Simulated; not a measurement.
# Sr2Au2Bi, HSE06 with spin-orbit coupling: a self-consistent calculation at fixed positions

Program: an electronic-structure code (development build), plane waves with its own PAW datasets. The cell is a crystal's, with a point defect. It was generated, and needn't be a real material.

## Input

Lengths are in Å, energies in eV and positions fractional. Keys for the starting density, mixing and convergence are left out.

```yaml
crystal:
  lattice:
    - [2.390319, 4.155622, 0.019317]
    - [-2.41686, 4.170945, -0.006168]
    - [0.046118, 0.013738, 8.73815]
  atoms:
    - { symbol: Sr, position: [0.351932, 0.329164, 0.249838] }
    - { symbol: Sr, position: [0.672007, 0.677793, 0.758577] }
    - { symbol: Au, position: [0.011203, 0.979, 0.995137] }
    - { symbol: Au, position: [0.989003, 0.023113, 0.493457] }
    - { symbol: Bi, position: [0.334913, 0.346682, 0.748082] }
kpoints:
  mp_grid: { grid: [3, 3, 1], shift: [0, 0, 0] }
magnetization:
  noncollinear: true
  spin_orbit: true
scf:
  occupations: { method: fermi_dirac }
hamiltonian:
  pseudopotentials: { kind: paw_fr }
  xc: hse06
basis:
  ecutwfc: 420
```

## Result

The hybrid ran on the mesh above. Its free energy and density were then corrected to a 4×4×2 mesh, by adding the change that a PBE run showed between the two meshes.

- Free energy: -45836.1034 eV per cell, -9167.2207 eV per atom (its zero depends on the PAW datasets)
- Valence electrons: 73
- k-points at the start of the run: 5
- Spin: spinor wavefunctions, with every site's spin moment under 0.01 μB

Electrons near each atom are the smooth valence density's integral over a sphere (radii in Å: Sr 1.40, Au 1.40, Bi 1.40). The spheres may overlap, only waves up to 11 Å⁻¹ are summed, and the values aren't ionic charges.

| Atom | Electrons |
|---|---|
| Sr 1 | 7.88 |
| Sr 2 | 8.26 |
| Au 3 | 17.74 |
| Au 4 | 17.73 |
| Bi 5 | 13.13 |

Long-wave Fourier components of the smooth valence density, as its integral over the cell times exp(-iG·r), in electrons:

| h k l | d, Å | Re | Im |
|---|---|---|---|
| 0 0 1 | 8.738 | 0.32 | 13.7 |
| 0 0 2 | 4.369 | 6.15 | 2.61 |
| 0 1 0 | 4.175 | 17.5 | -8.72 |
| 1 1 0 | 4.163 | 18.8 | 9.97 |
| 1 0 0 | 4.152 | 17.4 | -8.55 |
| 0 1 -1 | 3.778 | 2.30 | 9.92 |
| 1 0 1 | 3.765 | -1.27 | -6.12 |
| 1 1 1 | 3.763 | 0.80 | -3.77 |
| 0 1 1 | 3.756 | -2.37 | -1.43 |
| 1 1 -1 | 3.754 | -1.03 | 6.90 |
| 1 0 -1 | 3.734 | 1.09 | 2.96 |
| 0 1 -2 | 3.030 | 32.7 | 4.74 |
| 1 0 2 | 3.026 | 31.9 | 8.06 |
| 1 1 2 | 3.019 | 32.1 | -6.40 |

This state isn't known to be the ground state.
